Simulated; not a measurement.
# Ag2Ho, PBE: a self-consistent calculation at fixed positions

Program: an electronic-structure code (development build), plane waves with its own PAW datasets. The cell is a known structure type with other elements put in, at an estimated volume. It was generated, and needn't be a real material.

## Input

Lengths are in Å, energies in eV and positions fractional. Keys for the starting density, mixing and convergence are left out.

```yaml
crystal:
  lattice:
    - [4.254091, 0.0, 0.0]
    - [-2.127046, 3.684155, 0.0]
    - [0.0, 0.0, 4.087185]
  atoms:
    - { symbol: Ag, position: [0.3333, 0.6667, 0.5] }
    - { symbol: Ag, position: [0.6666, 0.3333, 0.5] }
    - { symbol: Ho, position: [0.0, 0.0, 0.0] }
kpoints:
  mp_grid: { grid: [5, 5, 5], shift: [0.0, 0.0, 0.5] }
magnetization:
  spin_polarized: false
scf:
  occupations: { method: fermi_dirac, width: 0.0774 }
  lower_state_search: "off"
hamiltonian:
  pseudopotentials: { kind: paw }
  xc: pbe
basis:
  ecutwfc: 420
```

## Result

- Free energy: -26497.9880 eV per cell, -8832.6627 eV per atom (its zero depends on the PAW datasets)
- Energy extrapolated to zero smearing: -26497.7227 eV per cell
- Valence electrons: 59
- k-points at the start of the run: 27
- Spin: not polarised

Electrons near each atom are the smooth valence density's integral over a sphere (radii in Å: Ag 1.40, Ho 1.40). The spheres may overlap, only waves up to 11 Å⁻¹ are summed, and the values aren't ionic charges.

| Atom | Electrons |
|---|---|
| Ag 1 | 18.43 |
| Ag 2 | 18.43 |
| Ho 3 | 18.90 |

Long-wave Fourier components of the smooth valence density, as its integral over the cell times exp(-iG·r), in electrons:

| h k l | d, Å | Re | Im |
|---|---|---|---|
| 0 0 1 | 4.087 | -14.0 | 0.00 |
| 0 1 0 | 3.684 | 1.00 | 0.00 |
| 1 0 0 | 3.684 | 0.99 | 0.00 |
| 1 -1 0 | 3.684 | 0.99 | 0.00 |
| 0 1 1 | 2.736 | 24.4 | 0.00 |
| 0 1 -1 | 2.736 | 24.4 | 0.00 |
| 1 0 1 | 2.736 | 24.4 | 0.00 |
| 1 0 -1 | 2.736 | 24.4 | 0.00 |
| 1 -1 1 | 2.736 | 24.4 | 0.00 |
| 1 -1 -1 | 2.736 | 24.4 | 0.00 |
| 1 1 0 | 2.127 | 28.2 | 0.01 |
| 1 -2 0 | 2.127 | 28.2 | 0.01 |
| 2 -1 0 | 2.127 | 28.2 | 0.01 |
| 0 0 2 | 2.044 | 26.8 | 0.00 |

This state isn't known to be the ground state.
